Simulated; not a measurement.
# B2Fe2Ho, r2SCAN: a self-consistent calculation at fixed positions

Program: an electronic-structure code (development build), plane waves with its own PAW datasets. The cell is strained, with displaced atoms. It was generated, and needn't be a real material.

## Input

Lengths are in Å, energies in eV and positions fractional. Keys for the starting density, mixing and convergence are left out.

```yaml
crystal:
  lattice:
    - [0.089632, 3.546936, -0.066162]
    - [3.465447, 0.089632, 0.038908]
    - [1.725554, 1.906684, -4.754029]
  atoms:
    - { symbol: B, position: [0.370828, 0.392483, 0.245896] }
    - { symbol: B, position: [0.622326, 0.57131, 0.763697] }
    - { symbol: Fe, position: [0.779183, 0.217252, 0.50068] }
    - { symbol: Fe, position: [0.254977, 0.707858, 0.515615] }
    - { symbol: Ho, position: [0.024556, 0.993062, 0.972137] }
kpoints:
  mp_grid: { grid: [6, 6, 4], shift: [0.5, 0.5, 0.0] }
magnetization:
  spin_polarized: true
scf:
  occupations: { method: fermi_dirac }
hamiltonian:
  pseudopotentials: { kind: paw }
  xc: r2scan
basis:
  ecutwfc: 500
```

## Result

- Free energy: -20618.1028 eV per cell, -4123.6206 eV per atom (its zero depends on the PAW datasets)
- Energy extrapolated to zero smearing: -20618.0667 eV per cell
- Valence electrons: 59
- k-points at the start of the run: 72
- Spin: collinear
- Total spin moment of the cell: about 7.1 μB

Electrons near each atom are the smooth valence density's integral over a sphere (radii in Å: B 1.15, Fe 1.40, Ho 1.40). The spheres may overlap, only waves up to 11 Å⁻¹ are summed, and the values aren't ionic charges. The spin moments are the program's own, from other spheres that don't overlap.

| Atom | Electrons | Spin moment, μB |
|---|---|---|
| B 1 | 2.91 | -0.14 |
| B 2 | 2.98 | -0.13 |
| Fe 3 | 16.35 | 1.75 |
| Fe 4 | 16.39 | 1.65 |
| Ho 5 | 19.00 | 3.92 |

Long-wave Fourier components of the smooth valence density, as its integral over the cell times exp(-iG·r), in electrons:

| h k l | d, Å | Re | Im |
|---|---|---|---|
| 0 0 1 | 4.737 | -10.5 | 4.41 |
| 1 0 1 | 3.360 | 11.3 | 0.43 |
| 1 0 0 | 3.276 | 13.7 | -2.45 |
| 0 1 0 | 3.276 | 10.8 | 0.16 |
| 0 1 1 | 3.227 | 11.6 | 2.83 |
| 1 1 1 | 2.542 | -6.69 | -0.59 |
| 1 -1 0 | 2.414 | -5.83 | 4.29 |
| 1 0 2 | 2.403 | 11.8 | 2.21 |
| 0 0 2 | 2.369 | 27.8 | 1.92 |
| 0 1 -1 | 2.361 | 13.2 | -0.89 |
| 1 0 -1 | 2.314 | 8.98 | -3.27 |
| 0 1 2 | 2.306 | 12.4 | 4.33 |
| 1 1 2 | 2.249 | 28.7 | 2.95 |
| 1 1 0 | 2.231 | 28.9 | 1.24 |

This state isn't known to be the ground state. An open f shell has many self-consistent states, and a run often ends in a higher one.
